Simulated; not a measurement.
# Sm4Tl2, PBE +U: a self-consistent calculation at fixed positions

Program: an electronic-structure code (development build), plane waves with its own PAW datasets. The cell matches entry 1527291 of the Crystallography Open Database, at 1.020 times its volume per atom.

## Input

Lengths are in Å, energies in eV and positions fractional. Keys for the starting density, mixing and convergence are left out.

```yaml
crystal:
  lattice:
    - [5.48589789, 0.0, 0.0]
    - [-2.74294894, 4.75092849, 0.0]
    - [0.0, 0.0, 6.83472416]
  atoms:
    - { symbol: Sm, position: [0.3333, 0.6667, 0.75], spin: 5.0 }
    - { symbol: Sm, position: [0.6666, 0.3333, 0.25], spin: 5.0 }
    - { symbol: Tl, position: [0.3333, 0.6667, 0.25] }
    - { symbol: Tl, position: [0.6666, 0.3333, 0.75] }
    - { symbol: Sm, position: [0.0, 0.0, 0.0], spin: 5.0 }
    - { symbol: Sm, position: [0.0, 0.0, 0.5], spin: 5.0 }
kpoints:
  mp_grid: { grid: [4, 4, 3], shift: [0.0, 0.0, 0.0] }
magnetization:
  spin_polarized: true
scf:
  occupations: { method: gaussian, width: 0.1075 }
hamiltonian:
  pseudopotentials: { kind: paw }
  xc: pbe
  hubbard:
    projectors: all-electron-ortho-atomic
    sites: [{ species: Sm, l: f, u_eff: 6.85 }]
basis:
  ecutwfc: 420
```

## Result

- Free energy: -55865.1968 eV per cell, -9310.8661 eV per atom (its zero depends on the PAW datasets)
- Energy extrapolated to zero smearing: -55865.1798 eV per cell
- Valence electrons: 90
- k-points at the start of the run: 26 (the crystal's symmetry wasn't imposed)
- Spin: collinear
- Total spin moment of the cell: about 25.6 μB

Electrons near each atom are the smooth valence density's integral over a sphere (radii in Å: Sm 1.40, Tl 1.40). The spheres may overlap, only waves up to 11 Å⁻¹ are summed, and the values aren't ionic charges. The spin moments are the program's own, from other spheres that don't overlap.

| Atom | Electrons | Spin moment, μB |
|---|---|---|
| Sm 1 | 13.91 | 5.98 |
| Sm 2 | 13.91 | 5.98 |
| Tl 3 | 11.44 | 0.07 |
| Tl 4 | 11.44 | 0.07 |
| Sm 5 | 13.88 | 6.08 |
| Sm 6 | 13.88 | 6.08 |

Long-wave Fourier components of the smooth valence density, as its integral over the cell times exp(-iG·r), in electrons:

| h k l | d, Å | Re | Im |
|---|---|---|---|
| 0 1 0 | 4.751 | 2.16 | 0.00 |
| 1 0 0 | 4.751 | 2.14 | -0.01 |
| 1 -1 0 | 4.751 | 2.14 | -0.01 |
| 0 1 1 | 3.901 | -3.55 | 0.00 |
| 0 1 -1 | 3.901 | 3.55 | 0.00 |
| 1 0 1 | 3.901 | 3.54 | 0.00 |
| 1 0 -1 | 3.901 | -3.54 | 0.00 |
| 1 -1 1 | 3.901 | -3.55 | 0.00 |
| 1 -1 -1 | 3.901 | 3.55 | 0.00 |
| 0 0 2 | 3.417 | -15.8 | 0.00 |
| 0 1 2 | 2.774 | 30.8 | -0.01 |
| 0 1 -2 | 2.774 | 30.8 | -0.01 |
| 1 0 2 | 2.774 | 30.8 | 0.00 |
| 1 0 -2 | 2.774 | 30.8 | 0.00 |

This state isn't known to be the ground state. An open f shell has many self-consistent states, and a run often ends in a higher one.
